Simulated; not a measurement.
# I6Cs2Pt, r2SCAN: a self-consistent calculation at fixed positions

Program: an electronic-structure code (development build), plane waves with its own PAW datasets. The cell matches entry 1530777 of the Crystallography Open Database, at 1.007 times its volume per atom.

## Input

Lengths are in Å, energies in eV and positions fractional. Keys for the starting density, mixing and convergence are left out.

```yaml
crystal:
  lattice:
    - [0.0, 5.694512, 5.694512]
    - [5.694512, 0.0, 5.694512]
    - [5.694512, 5.694512, 0.0]
  atoms:
    - { symbol: I, position: [0.7647, 0.2353, 0.2353] }
    - { symbol: I, position: [0.2353, 0.7647, 0.2353] }
    - { symbol: I, position: [0.2353, 0.7647, 0.7647] }
    - { symbol: I, position: [0.7647, 0.2353, 0.7647] }
    - { symbol: I, position: [0.2353, 0.2353, 0.7647] }
    - { symbol: I, position: [0.7647, 0.7647, 0.2353] }
    - { symbol: Cs, position: [0.25, 0.25, 0.25] }
    - { symbol: Cs, position: [0.75, 0.75, 0.75] }
    - { symbol: Pt, position: [0.0, 0.0, 0.0] }
kpoints:
  mp_grid: { grid: [3, 3, 3], shift: [0.0, 0.0, 0.0] }
magnetization:
  spin_polarized: false
scf:
  occupations: { method: fermi_dirac }
  lower_state_search: "off"
hamiltonian:
  pseudopotentials: { kind: paw }
  xc: r2scan
basis:
  ecutwfc: 500
```

## Result

- Free energy: -69085.5039 eV per cell, -7676.1671 eV per atom (its zero depends on the PAW datasets)
- Energy extrapolated to zero smearing: -69085.5008 eV per cell
- Valence electrons: 138
- k-points at the start of the run: 4
- Spin: not polarised

Electrons near each atom are the smooth valence density's integral over a sphere (radii in Å: I 1.40, Cs 1.40, Pt 1.40). The spheres may overlap, only waves up to 11 Å⁻¹ are summed, and the values aren't ionic charges.

| Atom | Electrons |
|---|---|
| I 1 | 15.10 |
| I 2 | 15.10 |
| I 3 | 15.10 |
| I 4 | 15.10 |
| I 5 | 15.10 |
| I 6 | 15.10 |
| Cs 7 | 6.69 |
| Cs 8 | 6.69 |
| Pt 9 | 16.99 |

Long-wave Fourier components of the smooth valence density, as its integral over the cell times exp(-iG·r), in electrons:

| h k l | d, Å | Re | Im |
|---|---|---|---|
| 0 0 1 | 6.575 | 24.3 | 0.00 |
| 0 1 0 | 6.575 | 24.3 | 0.00 |
| 1 0 0 | 6.575 | 24.3 | 0.00 |
| 1 1 1 | 6.575 | 24.3 | 0.00 |
| 0 1 1 | 5.694 | 31.9 | 0.00 |
| 1 0 1 | 5.694 | 31.9 | 0.00 |
| 1 1 0 | 5.694 | 31.9 | 0.00 |
| 0 1 -1 | 4.027 | -1.63 | 0.00 |
| 1 0 -1 | 4.027 | -1.63 | 0.00 |
| 1 1 2 | 4.027 | -1.63 | 0.00 |
| 1 -1 0 | 4.027 | -1.63 | 0.00 |
| 1 2 1 | 4.027 | -1.63 | 0.00 |
| 2 1 1 | 4.027 | -1.63 | 0.00 |
| 0 1 2 | 3.434 | 10.1 | 0.00 |

This state isn't known to be the ground state.
